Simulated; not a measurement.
# HgAg2Pb4, PBE: a self-consistent calculation at fixed positions

Program: an electronic-structure code (development build), plane waves with its own PAW datasets. The cell is a known structure type with other elements put in, at an estimated volume. It was generated, and needn't be a real material.

## Input

Lengths are in Å, energies in eV and positions fractional. Keys for the starting density, mixing and convergence are left out.

```yaml
crystal:
  lattice:
    - [5.812628, 0.0, 0.0]
    - [0.0, 5.812628, 0.0]
    - [0.0, 0.0, 5.812628]
  atoms:
    - { symbol: Hg, position: [0.0, 0.0, 0.0] }
    - { symbol: Ag, position: [0.0, 0.5, 0.5] }
    - { symbol: Ag, position: [0.5, 0.0, 0.5] }
    - { symbol: Pb, position: [0.27, 0.27, 0.225] }
    - { symbol: Pb, position: [0.27, 0.73, 0.775] }
    - { symbol: Pb, position: [0.73, 0.73, 0.225] }
    - { symbol: Pb, position: [0.73, 0.27, 0.775] }
kpoints:
  mp_grid: { grid: [3, 3, 3], shift: [0.5, 0.5, 0.5] }
magnetization:
  spin_polarized: false
scf:
  occupations: { method: fermi_dirac }
  lower_state_search: "off"
hamiltonian:
  pseudopotentials: { kind: paw }
  xc: pbe
basis:
  ecutwfc: 420
```

## Result

- Free energy: -76614.6718 eV per cell, -10944.9531 eV per atom (its zero depends on the PAW datasets)
- Energy extrapolated to zero smearing: -76614.6034 eV per cell
- Valence electrons: 114
- k-points at the start of the run: 6
- Spin: not polarised

Electrons near each atom are the smooth valence density's integral over a sphere (radii in Å: Hg 1.40, Ag 1.40, Pb 1.40). The spheres may overlap, only waves up to 11 Å⁻¹ are summed, and the values aren't ionic charges.

| Atom | Electrons |
|---|---|
| Hg 1 | 18.99 |
| Ag 2 | 18.32 |
| Ag 3 | 18.32 |
| Pb 4 | 12.17 |
| Pb 5 | 12.17 |
| Pb 6 | 12.17 |
| Pb 7 | 12.17 |

Long-wave Fourier components of the smooth valence density, as its integral over the cell times exp(-iG·r), in electrons:

| h k l | d, Å | Re | Im |
|---|---|---|---|
| 0 0 1 | 5.813 | -9.06 | 0.00 |
| 0 1 0 | 5.813 | 11.6 | 0.00 |
| 1 0 0 | 5.813 | 11.6 | 0.00 |
| 0 1 1 | 4.110 | 14.6 | 0.00 |
| 0 1 -1 | 4.110 | 14.6 | 0.00 |
| 1 0 1 | 4.110 | 14.6 | 0.00 |
| 1 0 -1 | 4.110 | 14.6 | 0.00 |
| 1 1 0 | 4.110 | -14.2 | 0.00 |
| 1 -1 0 | 4.110 | -14.2 | 0.00 |
| 1 1 1 | 3.356 | 40.8 | 32.2 |
| 1 1 -1 | 3.356 | 40.8 | -32.2 |
| 1 -1 1 | 3.356 | 40.8 | -32.2 |
| 1 -1 -1 | 3.356 | 40.8 | 32.2 |
| 0 0 2 | 2.906 | 9.31 | 0.00 |

This state isn't known to be the ground state.
